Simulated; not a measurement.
# Yb2Ce2Se6, a composed functional: a self-consistent calculation at fixed positions

Program: an electronic-structure code (development build), plane waves with its own PAW datasets. The cell is strained, with displaced atoms. It was generated, and needn't be a real material.

## Input

Lengths are in Å, energies in eV and positions fractional. Keys for the starting density, mixing and convergence are left out.

```yaml
crystal:
  lattice:
    - [4.082493, -0.023301, 0.002638]
    - [2.079078, -6.690253, 0.040151]
    - [-0.00648, 0.058761, -9.965502]
  atoms:
    - { symbol: Yb, position: [0.996581, 0.976451, 0.017224] }
    - { symbol: Yb, position: [0.9548, 0.001097, 0.516909] }
    - { symbol: Ce, position: [0.746131, 0.518332, 0.755934] }
    - { symbol: Ce, position: [0.239258, 0.515469, 0.246351] }
    - { symbol: Se, position: [0.072974, 0.818865, 0.749069] }
    - { symbol: Se, position: [0.88993, 0.172001, 0.26006] }
    - { symbol: Se, position: [0.376218, 0.306531, 0.953171] }
    - { symbol: Se, position: [0.639373, 0.732606, 0.43689] }
    - { symbol: Se, position: [0.641778, 0.709513, 0.06368] }
    - { symbol: Se, position: [0.344212, 0.266896, 0.578012] }
kpoints:
  mp_grid: { grid: [5, 3, 2], shift: [0.0, 0.0, 0.0] }
magnetization:
  spin_polarized: false
scf:
  occupations: { method: fermi_dirac }
  lower_state_search: "off"
hamiltonian:
  pseudopotentials: { kind: paw }
  xc: { exchange: rpw86, correlation: pbe }
basis:
  ecutwfc: 420
```

## Result

- Free energy: -74028.0311 eV per cell, -7402.8031 eV per atom (its zero depends on the PAW datasets)
- Energy extrapolated to zero smearing: -74027.7037 eV per cell
- Valence electrons: 168
- k-points at the start of the run: 16
- Spin: not polarised

Electrons near each atom are the smooth valence density's integral over a sphere (radii in Å: Yb 1.40, Ce 1.40, Se 1.40). The spheres may overlap, only waves up to 11 Å⁻¹ are summed, and the values aren't ionic charges.

| Atom | Electrons |
|---|---|
| Yb 1 | 22.04 |
| Yb 2 | 22.13 |
| Ce 3 | 9.21 |
| Ce 4 | 9.20 |
| Se 5 | 15.22 |
| Se 6 | 15.10 |
| Se 7 | 15.01 |
| Se 8 | 15.09 |
| Se 9 | 15.16 |
| Se 10 | 15.08 |

Long-wave Fourier components of the smooth valence density, as its integral over the cell times exp(-iG·r), in electrons:

| h k l | d, Å | Re | Im |
|---|---|---|---|
| 0 0 1 | 9.965 | 0.69 | -0.25 |
| 0 1 0 | 6.678 | 25.5 | 5.81 |
| 0 1 -1 | 5.578 | -2.55 | 4.21 |
| 0 1 1 | 5.518 | -10.4 | 2.41 |
| 0 0 2 | 4.982 | 34.6 | -10.7 |
| 0 1 -2 | 4.016 | 32.8 | 8.78 |
| 0 1 2 | 3.971 | 28.6 | -6.22 |
| 1 1 0 | 3.917 | 26.3 | 11.9 |
| 1 0 0 | 3.892 | 25.7 | 8.30 |
| 1 1 -1 | 3.651 | 19.1 | 3.44 |
| 1 1 1 | 3.639 | -10.6 | -1.26 |
| 1 0 1 | 3.628 | 13.4 | -2.99 |
| 1 0 -1 | 3.622 | -17.6 | -5.41 |
| 0 2 0 | 3.339 | -11.5 | 3.62 |

This state isn't known to be the ground state.
